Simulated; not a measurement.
# YKFe2O5, r2SCAN: a self-consistent calculation at fixed positions

Program: an electronic-structure code (development build), plane waves with its own PAW datasets. The cell is a crystal's, with a point defect. It was generated, and needn't be a real material.

## Input

Lengths are in Å, energies in eV and positions fractional. Keys for the starting density, mixing and convergence are left out.

```yaml
crystal:
  lattice:
    - [3.917315, 0.004329, -0.013285]
    - [0.004307, 4.03907, -0.01108]
    - [-0.025552, -0.02142, 7.219049]
  atoms:
    - { symbol: "Y", position: [0.980759, 0.987916, 0.503177] }
    - { symbol: K, position: [0.021912, 0.988379, 0.007014] }
    - { symbol: Fe, position: [0.517203, 0.520066, 0.267006] }
    - { symbol: Fe, position: [0.53157, 0.499951, 0.73307] }
    - { symbol: O, position: [0.497968, 0.512654, 0.994366] }
    - { symbol: O, position: [0.516984, 0.002505, 0.316704] }
    - { symbol: O, position: [0.518908, 0.994172, 0.698721] }
    - { symbol: O, position: [0.995859, 0.49355, 0.318901] }
    - { symbol: O, position: [0.004087, 0.493748, 0.68057] }
kpoints:
  mp_grid: { grid: [5, 5, 3], shift: [0.5, 0.0, 0.5] }
magnetization:
  spin_polarized: false
scf:
  occupations: { method: gaussian, width: 0.1074 }
  lower_state_search: "off"
hamiltonian:
  pseudopotentials: { kind: paw }
  xc: r2scan
basis:
  ecutwfc: 500
```

## Result

- Free energy: -17219.5592 eV per cell, -1913.2844 eV per atom (its zero depends on the PAW datasets)
- Energy extrapolated to zero smearing: -17219.5241 eV per cell
- Valence electrons: 82
- k-points at the start of the run: 38
- Spin: not polarised

Electrons near each atom are the smooth valence density's integral over a sphere (radii in Å: Y 1.40, K 1.40, Fe 1.40, O 0.95). The spheres may overlap, only waves up to 11 Å⁻¹ are summed, and the values aren't ionic charges.

| Atom | Electrons |
|---|---|
| Y 1 | 8.92 |
| K 2 | 7.87 |
| Fe 3 | 15.92 |
| Fe 4 | 16.06 |
| O 5 | 5.58 |
| O 6 | 5.69 |
| O 7 | 5.68 |
| O 8 | 5.69 |
| O 9 | 5.70 |

Long-wave Fourier components of the smooth valence density, as its integral over the cell times exp(-iG·r), in electrons:

| h k l | d, Å | Re | Im |
|---|---|---|---|
| 0 0 1 | 7.219 | -7.79 | 0.24 |
| 0 1 0 | 4.039 | -17.6 | 2.72 |
| 1 0 0 | 3.917 | -17.4 | 4.97 |
| 0 0 2 | 3.609 | -20.8 | 0.29 |
| 0 1 -1 | 3.533 | -3.46 | 0.52 |
| 0 1 1 | 3.516 | -0.89 | 0.10 |
| 1 0 -1 | 3.453 | -2.38 | -2.07 |
| 1 0 1 | 3.433 | -4.28 | -2.65 |
| 1 1 0 | 2.815 | 17.7 | -3.80 |
| 1 -1 0 | 2.809 | 18.0 | -0.92 |
| 0 1 -2 | 2.699 | 25.1 | 0.09 |
| 0 1 2 | 2.684 | 24.7 | -0.42 |
| 1 0 -2 | 2.664 | 25.9 | -2.44 |
| 1 0 2 | 2.645 | 25.7 | -5.46 |

This state isn't known to be the ground state.
